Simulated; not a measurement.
# S4Gd2K2, r2SCAN +U: a self-consistent calculation at fixed positions

Program: an electronic-structure code (development build), plane waves with its own PAW datasets. The cell is a slab in vacuum. It was generated, and needn't be a real material.

## Input

Lengths are in Å, energies in eV and positions fractional. Keys for the starting density, mixing and convergence are left out.

```yaml
crystal:
  lattice:
    - [7.596279, 0.0, 0.0]
    - [-1.372864, 4.068172, 0.0]
    - [0.0, 0.0, 18.485046]
  atoms:
    - { symbol: S, position: [0.665891, 0.386733, 0.065599] }
    - { symbol: S, position: [0.565313, 0.799486, 0.248877] }
    - { symbol: S, position: [0.200932, 0.137383, 0.165937] }
    - { symbol: S, position: [0.097491, 0.569222, 0.350165] }
    - { symbol: Gd, position: [0.429471, 0.759947, 0.114192] }
    - { symbol: Gd, position: [0.329499, 0.181924, 0.301872] }
    - { symbol: K, position: [0.97195, 0.045451, 0.021441] }
    - { symbol: K, position: [0.88603, 0.472784, 0.210429] }
kpoints:
  mp_grid: { grid: [3, 5, 1], shift: [0.0, 0.5, 0.0] }
magnetization:
  spin_polarized: false
scf:
  occupations: { method: fermi_dirac }
hamiltonian:
  pseudopotentials: { kind: paw }
  xc: r2scan
  hubbard:
    projectors: all-electron-ortho-atomic
    sites: [{ species: Gd, l: f, u_eff: 3.83 }]
basis:
  ecutwfc: 500
```

## Result

- Free energy: -25395.4709 eV per cell, -3174.4339 eV per atom (its zero depends on the PAW datasets)
- Energy extrapolated to zero smearing: -25395.3492 eV per cell
- Valence electrons: 78
- k-points at the start of the run: 8
- Spin: not polarised

Electrons near each atom are the smooth valence density's integral over a sphere (radii in Å: S 1.32, Gd 1.40, K 1.40). The spheres may overlap, only waves up to 11 Å⁻¹ are summed, and the values aren't ionic charges.

| Atom | Electrons |
|---|---|
| S 1 | 5.28 |
| S 2 | 5.31 |
| S 3 | 5.38 |
| S 4 | 5.17 |
| Gd 5 | 15.78 |
| Gd 6 | 15.73 |
| K 7 | 7.82 |
| K 8 | 7.87 |

Eigenvalues of the Hubbard occupation matrices (for one spin):

- Gd 5 4f: 0.00 0.00 0.01 0.77 1.00 1.00 1.00
- Gd 6 4f: 0.00 0.00 0.01 0.75 0.99 1.00 1.00

Long-wave Fourier components of the smooth valence density, as its integral over the cell times exp(-iG·r), in electrons:

| h k l | d, Å | Re | Im |
|---|---|---|---|
| 0 0 1 | 18.485 | 23.4 | -56.3 |
| 0 0 2 | 9.242 | -16.6 | -16.5 |
| 1 0 0 | 7.197 | -10.0 | -15.4 |
| 1 0 1 | 6.707 | -19.0 | 16.2 |
| 1 0 -1 | 6.707 | 11.3 | -5.03 |
| 0 0 3 | 6.162 | 7.22 | -3.17 |
| 1 0 2 | 5.679 | 12.7 | 19.9 |
| 1 0 -2 | 5.679 | 0.70 | 1.92 |
| 1 0 3 | 4.681 | 5.53 | -0.85 |
| 1 0 -3 | 4.681 | 5.34 | -10.0 |
| 0 0 4 | 4.621 | -1.94 | -17.9 |
| 1 -1 0 | 4.156 | 1.16 | -0.36 |
| 0 1 0 | 4.068 | 3.11 | -1.86 |
| 1 -1 1 | 4.055 | -2.85 | 9.90 |

This state isn't known to be the ground state.
